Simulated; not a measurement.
# Hf4Si4Pd4, r2SCAN: a self-consistent calculation at fixed positions

Program: an electronic-structure code (development build), plane waves with its own PAW datasets. The cell is strained, with displaced atoms. It was generated, and needn't be a real material.

## Input

Lengths are in Å, energies in eV and positions fractional. Keys for the starting density, mixing and convergence are left out.

```yaml
crystal:
  lattice:
    - [6.599589, -0.097377, -0.058883]
    - [-0.057418, 3.897593, 0.006135]
    - [-0.067801, 0.011981, 7.69326]
  atoms:
    - { symbol: Hf, position: [0.020477, 0.266949, 0.178963] }
    - { symbol: Hf, position: [0.461183, 0.77677, 0.678309] }
    - { symbol: Hf, position: [0.528431, 0.264367, 0.321415] }
    - { symbol: Hf, position: [0.9601, 0.782678, 0.813989] }
    - { symbol: Si, position: [0.76668, 0.22623, 0.640807] }
    - { symbol: Si, position: [0.723476, 0.741255, 0.117383] }
    - { symbol: Si, position: [0.28794, 0.249844, 0.860246] }
    - { symbol: Si, position: [0.237176, 0.749953, 0.355588] }
    - { symbol: Pd, position: [0.148892, 0.233352, 0.550405] }
    - { symbol: Pd, position: [0.353681, 0.753748, 0.074722] }
    - { symbol: Pd, position: [0.650493, 0.24695, 0.921481] }
    - { symbol: Pd, position: [0.839559, 0.757185, 0.44346] }
kpoints:
  mp_grid: { grid: [3, 5, 3], shift: [0.5, 0.0, 0.5] }
magnetization:
  spin_polarized: false
scf:
  occupations: { method: gaussian, width: 0.0201 }
  lower_state_search: "off"
hamiltonian:
  pseudopotentials: { kind: paw }
  xc: r2scan
basis:
  ecutwfc: 500
```

## Result

- Free energy: -93441.7998 eV per cell, -7786.8167 eV per atom (its zero depends on the PAW datasets)
- Energy extrapolated to zero smearing: -93441.7992 eV per cell
- Valence electrons: 192
- k-points at the start of the run: 23
- Spin: not polarised

Electrons near each atom are the smooth valence density's integral over a sphere (radii in Å: Hf 1.40, Si 1.40, Pd 1.40). The spheres may overlap, only waves up to 11 Å⁻¹ are summed, and the values aren't ionic charges.

| Atom | Electrons |
|---|---|
| Hf 1 | 23.88 |
| Hf 2 | 24.00 |
| Hf 3 | 23.92 |
| Hf 4 | 23.96 |
| Si 5 | 3.92 |
| Si 6 | 3.73 |
| Si 7 | 3.71 |
| Si 8 | 3.84 |
| Pd 9 | 17.54 |
| Pd 10 | 17.64 |
| Pd 11 | 17.73 |
| Pd 12 | 17.52 |

Long-wave Fourier components of the smooth valence density, as the integral over the cell of the density times exp(-iG·r), in electrons:

| h k l | d, Å | Re | Im |
|---|---|---|---|
| 0 0 1 | 7.692 | -2.65 | 0.46 |
| 1 0 0 | 6.597 | -1.59 | 2.28 |
| 1 0 -1 | 5.052 | 5.97 | 1.41 |
| 1 0 1 | 4.964 | 0.63 | 1.45 |
| 0 1 0 | 3.896 | 6.40 | -0.40 |
| 0 0 2 | 3.846 | -15.1 | -0.06 |
| 0 1 1 | 3.480 | -44.2 | 9.92 |
| 0 1 -1 | 3.472 | 41.1 | -10.7 |
| 1 -1 0 | 3.399 | 0.81 | 0.88 |
| 1 0 -2 | 3.349 | 36.3 | 0.81 |
| 1 1 0 | 3.312 | 1.48 | -1.51 |
| 2 0 0 | 3.298 | 45.8 | 6.22 |
| 1 0 2 | 3.297 | -33.9 | -2.56 |
| 1 -1 -1 | 3.122 | -29.4 | 0.51 |

This state isn't known to be the ground state.
